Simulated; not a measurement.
# Nd4B8Co4, LDA: a self-consistent calculation at fixed positions

Program: an electronic-structure code (development build), plane waves with its own PAW datasets. The cell is a known structure type with other elements put in, at an estimated volume. It was generated, and needn't be a real material.

## Input

Lengths are in Å, energies in eV and positions fractional. Keys for the starting density, mixing and convergence are left out.

```yaml
crystal:
  lattice:
    - [6.762382, 0.0, 0.0]
    - [0.0, 3.491162, 0.0]
    - [0.0, 0.0, 9.171697]
  atoms:
    - { symbol: Nd, position: [0.135, 0.25, 0.13] }
    - { symbol: Nd, position: [0.365, 0.75, 0.63] }
    - { symbol: Nd, position: [0.635, 0.25, 0.37] }
    - { symbol: Nd, position: [0.865, 0.75, 0.87] }
    - { symbol: B, position: [0.17, 0.25, 0.808] }
    - { symbol: B, position: [0.33, 0.75, 0.308] }
    - { symbol: B, position: [0.67, 0.25, 0.692] }
    - { symbol: B, position: [0.83, 0.75, 0.192] }
    - { symbol: B, position: [0.242, 0.25, 0.404] }
    - { symbol: B, position: [0.258, 0.75, 0.904] }
    - { symbol: B, position: [0.742, 0.25, 0.096] }
    - { symbol: B, position: [0.758, 0.75, 0.596] }
    - { symbol: Co, position: [0.995, 0.25, 0.62] }
    - { symbol: Co, position: [0.505, 0.75, 0.12] }
    - { symbol: Co, position: [0.495, 0.25, 0.88] }
    - { symbol: Co, position: [0.005, 0.75, 0.38] }
kpoints:
  mp_grid: { grid: [3, 5, 2], shift: [0.0, 0.0, 0.0] }
magnetization:
  spin_polarized: false
scf:
  occupations: { method: fermi_dirac, width: 0.0775 }
  lower_state_search: "off"
hamiltonian:
  pseudopotentials: { kind: paw }
  xc: lda
basis:
  ecutwfc: 420
```

## Result

- Free energy: -50021.0532 eV per cell, -3126.3158 eV per atom (its zero depends on the PAW datasets)
- Energy extrapolated to zero smearing: -50020.4501 eV per cell
- Valence electrons: 148
- k-points at the start of the run: 12
- Spin: not polarised

Electrons near each atom are the smooth valence density's integral over a sphere (radii in Å: Nd 1.40, B 1.15, Co 1.39). The spheres may overlap, only waves up to 11 Å⁻¹ are summed, and the values aren't ionic charges.

| Atom | Electrons |
|---|---|
| Nd 1 | 11.68 |
| Nd 2 | 11.68 |
| Nd 3 | 11.68 |
| Nd 4 | 11.68 |
| B 5 | 2.76 |
| B 6 | 2.76 |
| B 7 | 2.76 |
| B 8 | 2.76 |
| B 9 | 2.63 |
| B 10 | 2.63 |
| B 11 | 2.63 |
| B 12 | 2.63 |
| Co 13 | 16.69 |
| Co 14 | 16.69 |
| Co 15 | 16.69 |
| Co 16 | 16.69 |

Long-wave Fourier components of the smooth valence density, as its integral over the cell times exp(-iG·r), in electrons:

| h k l | d, Å | Re | Im |
|---|---|---|---|
| 1 0 1 | 5.443 | -24.0 | 0.00 |
| 1 0 -1 | 5.443 | -24.0 | 0.00 |
| 0 0 2 | 4.586 | -2.27 | 0.00 |
| 1 0 2 | 3.795 | -12.5 | 0.00 |
| 1 0 -2 | 3.795 | 12.5 | 0.00 |
| 2 0 0 | 3.381 | 39.7 | 0.00 |
| 0 1 1 | 3.263 | 17.2 | 0.00 |
| 0 1 -1 | 3.263 | -17.2 | 0.00 |
| 2 0 1 | 3.172 | -17.9 | 0.00 |
| 2 0 -1 | 3.172 | 17.9 | 0.00 |
| 1 1 1 | 2.939 | -11.4 | 0.00 |
| 1 1 -1 | 2.939 | -11.4 | 0.00 |
| 1 -1 1 | 2.939 | 11.4 | 0.00 |
| 1 -1 -1 | 2.939 | 11.4 | 0.00 |

This state isn't known to be the ground state.
